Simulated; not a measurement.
# Y2, r2SCAN: a self-consistent calculation at fixed positions

Program: an electronic-structure code (development build), plane waves with its own PAW datasets. The system is an isolated atom, molecule or cluster in a periodic box.

## Input

Lengths are in Å, energies in eV and positions fractional. Keys for the starting density, mixing and convergence are left out.

```yaml
crystal:
  lattice:
    - [9.168173, 0.0, 0.0]
    - [0.0, 15.520983, 0.0]
    - [0.0, 0.0, 13.589332]
  atoms:
    - { symbol: "Y", position: [0.982023, 0.79481, 0.511853] }
    - { symbol: "Y", position: [0.979312, 0.077734, 0.676772] }
kpoints:
  mp_grid: { grid: [1, 1, 1], shift: [0.0, 0.0, 0.0] }
magnetization:
  spin_polarized: false
scf:
  occupations: { method: cold, width: 0.0609 }
  lower_state_search: "off"
hamiltonian:
  pseudopotentials: { kind: paw }
  xc: r2scan
basis:
  ecutwfc: 500
```

## Result

- Free energy: -7710.4499 eV per cell, -3855.2249 eV per atom (its zero depends on the PAW datasets)
- Energy extrapolated to zero smearing: -7710.4499 eV per cell
- Valence electrons: 22
- k-points at the start of the run: 1
- Spin: not polarised

Electrons near each atom are the smooth valence density's integral over a sphere (radii in Å: Y 1.40). The spheres may overlap, only waves up to 11 Å⁻¹ are summed, and the values aren't ionic charges.

| Atom | Electrons |
|---|---|
| Y 1 | 8.63 |
| Y 2 | 8.63 |

Long-wave Fourier components of the smooth valence density, as its integral over the cell times exp(-iG·r), in electrons:

| h k l | d, Å | Re | Im |
|---|---|---|---|
| 0 1 0 | 15.521 | 12.3 | 5.19 |
| 0 0 1 | 13.589 | -15.0 | 10.1 |
| 0 1 1 | 10.224 | -3.28 | 0.64 |
| 0 1 -1 | 10.224 | -10.2 | -15.6 |
| 1 0 0 | 9.168 | 19.4 | 2.36 |
| 1 1 0 | 7.894 | 10.4 | 6.00 |
| 1 -1 0 | 7.894 | 11.3 | -3.25 |
| 0 2 0 | 7.761 | -2.60 | -2.68 |
| 1 0 1 | 7.600 | -14.5 | 7.38 |
| 1 0 -1 | 7.600 | -12.2 | -10.6 |
| 1 1 1 | 6.826 | -3.20 | 0.23 |
| 1 1 -1 | 6.826 | -7.42 | -15.1 |
| 1 -1 1 | 6.826 | -10.8 | 12.8 |
| 1 -1 -1 | 6.826 | -2.77 | -0.90 |

This state isn't known to be the ground state.
